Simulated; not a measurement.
# CrF6K2Na, revPBE: a self-consistent calculation at fixed positions

Program: an electronic-structure code (development build), plane waves with its own PAW datasets. The cell is strained, with displaced atoms. It was generated, and needn't be a real material.

## Input

Lengths are in Å, energies in eV and positions fractional. Keys for the starting density, mixing and convergence are left out.

```yaml
crystal:
  lattice:
    - [0.004818, 4.35201, 4.254052]
    - [4.086223, 0.097634, 4.161236]
    - [4.137439, 4.310409, 0.046419]
  atoms:
    - { symbol: Cr, position: [0.98359, 0.993192, 0.006155] }
    - { symbol: F, position: [0.779429, 0.214426, 0.252387] }
    - { symbol: F, position: [0.218369, 0.806314, 0.236439] }
    - { symbol: F, position: [0.244903, 0.775933, 0.747106] }
    - { symbol: F, position: [0.789123, 0.223379, 0.761376] }
    - { symbol: F, position: [0.220158, 0.231364, 0.78745] }
    - { symbol: F, position: [0.767677, 0.763095, 0.249136] }
    - { symbol: K, position: [0.25631, 0.257144, 0.251786] }
    - { symbol: K, position: [0.730893, 0.765452, 0.751162] }
    - { symbol: Na, position: [0.462109, 0.508834, 0.519593] }
kpoints:
  mp_grid: { grid: [4, 4, 4], shift: [0.0, 0.5, 0.5] }
magnetization:
  spin_polarized: false
scf:
  occupations: { method: fermi_dirac }
  lower_state_search: "off"
hamiltonian:
  pseudopotentials: { kind: paw }
  xc: revpbe
basis:
  ecutwfc: 420
```

## Result

- Free energy: -12819.4382 eV per cell, -1281.9438 eV per atom (its zero depends on the PAW datasets)
- Energy extrapolated to zero smearing: -12819.2332 eV per cell
- Valence electrons: 83
- k-points at the start of the run: 32
- Spin: not polarised

Electrons near each atom are the smooth valence density's integral over a sphere (radii in Å: Cr 1.40, F 0.96, K 1.40, Na 1.40). The spheres may overlap, only waves up to 11 Å⁻¹ are summed, and the values aren't ionic charges.

| Atom | Electrons |
|---|---|
| Cr 1 | 14.15 |
| F 2 | 6.72 |
| F 3 | 6.72 |
| F 4 | 6.73 |
| F 5 | 6.73 |
| F 6 | 6.72 |
| F 7 | 6.74 |
| K 8 | 7.81 |
| K 9 | 7.82 |
| Na 10 | 8.55 |

Long-wave Fourier components of the smooth valence density, as its integral over the cell times exp(-iG·r), in electrons:

| h k l | d, Å | Re | Im |
|---|---|---|---|
| 1 1 1 | 4.893 | 7.56 | 0.47 |
| 1 0 0 | 4.887 | 9.06 | -0.85 |
| 0 0 1 | 4.826 | 6.11 | 0.33 |
| 0 1 0 | 4.746 | 11.2 | 0.67 |
| 1 0 1 | 4.280 | 18.6 | -0.54 |
| 1 1 0 | 4.183 | 18.2 | 0.60 |
| 0 1 1 | 4.109 | 17.9 | -2.94 |
| 2 1 1 | 3.042 | 15.3 | 4.26 |
| 1 1 2 | 2.985 | 14.8 | -0.59 |
| 1 0 -1 | 2.948 | 14.7 | 3.05 |
| 1 -1 0 | 2.944 | 16.1 | 4.25 |
| 0 1 -1 | 2.943 | 15.5 | 0.51 |
| 1 2 1 | 2.914 | 14.6 | -1.25 |
| 2 1 2 | 2.597 | -1.45 | 0.66 |

This state isn't known to be the ground state.
